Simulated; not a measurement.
# K4Pt2S4, PBE: a self-consistent calculation at fixed positions

Program: an electronic-structure code (development build), plane waves with its own PAW datasets. The cell is strained, with displaced atoms. It was generated, and needn't be a real material.

## Input

Lengths are in Å, energies in eV and positions fractional. Keys for the starting density, mixing and convergence are left out.

```yaml
crystal:
  lattice:
    - [-0.014068, -0.148203, 7.078009]
    - [4.716928, -3.645897, 1.833392]
    - [4.812256, 3.697957, 1.687254]
  atoms:
    - { symbol: K, position: [0.416668, 0.657315, 0.669943] }
    - { symbol: K, position: [0.904404, 0.67391, 0.720789] }
    - { symbol: K, position: [0.093115, 0.264457, 0.326685] }
    - { symbol: K, position: [0.584266, 0.299924, 0.324692] }
    - { symbol: Pt, position: [0.989697, 0.954883, 0.015216] }
    - { symbol: Pt, position: [0.535083, 0.980291, 0.058759] }
    - { symbol: S, position: [0.266039, 0.738317, 0.242831] }
    - { symbol: S, position: [0.758082, 0.775286, 0.276786] }
    - { symbol: S, position: [0.223822, 0.214555, 0.804446] }
    - { symbol: S, position: [0.731622, 0.193149, 0.811397] }
kpoints:
  mp_grid: { grid: [3, 3, 3], shift: [0.5, 0.5, 0.0] }
magnetization:
  spin_polarized: false
scf:
  occupations: { method: fermi_dirac }
  lower_state_search: "off"
hamiltonian:
  pseudopotentials: { kind: paw }
  xc: pbe
basis:
  ecutwfc: 420
```

## Result

- Free energy: -34813.0219 eV per cell, -3481.3022 eV per atom (its zero depends on the PAW datasets)
- Energy extrapolated to zero smearing: -34813.0018 eV per cell
- Valence electrons: 96
- k-points at the start of the run: 14
- Spin: not polarised

Electrons near each atom are the smooth valence density's integral over a sphere (radii in Å: K 1.40, Pt 1.40, S 1.32). The spheres may overlap, only waves up to 11 Å⁻¹ are summed, and the values aren't ionic charges.

| Atom | Electrons |
|---|---|
| K 1 | 7.86 |
| K 2 | 7.87 |
| K 3 | 7.84 |
| K 4 | 7.88 |
| Pt 5 | 17.08 |
| Pt 6 | 17.20 |
| S 7 | 5.28 |
| S 8 | 5.65 |
| S 9 | 5.23 |
| S 10 | 5.58 |

Long-wave Fourier components of the smooth valence density, as the integral over the cell of the density times exp(-iG·r), in electrons:

| h k l | d, Å | Re | Im |
|---|---|---|---|
| 1 0 0 | 6.639 | -0.19 | 4.64 |
| 0 0 1 | 5.889 | 21.4 | -7.09 |
| 0 1 0 | 5.743 | 23.1 | 4.94 |
| 1 1 0 | 4.990 | 0.02 | 7.09 |
| 1 0 1 | 4.848 | 3.25 | 9.15 |
| 0 1 1 | 4.767 | 26.6 | -4.09 |
| 1 1 1 | 4.720 | -0.70 | 9.66 |
| 1 0 -1 | 4.066 | 2.69 | -0.45 |
| 1 -1 0 | 3.897 | 3.31 | 2.78 |
| 0 1 -1 | 3.669 | 33.1 | 11.6 |
| 1 -1 -1 | 3.361 | -2.19 | -2.84 |
| 2 0 0 | 3.319 | 19.8 | -4.31 |
| 2 1 1 | 3.313 | 15.2 | -2.73 |
| 1 1 -1 | 3.277 | -1.12 | 4.27 |

This state isn't known to be the ground state.
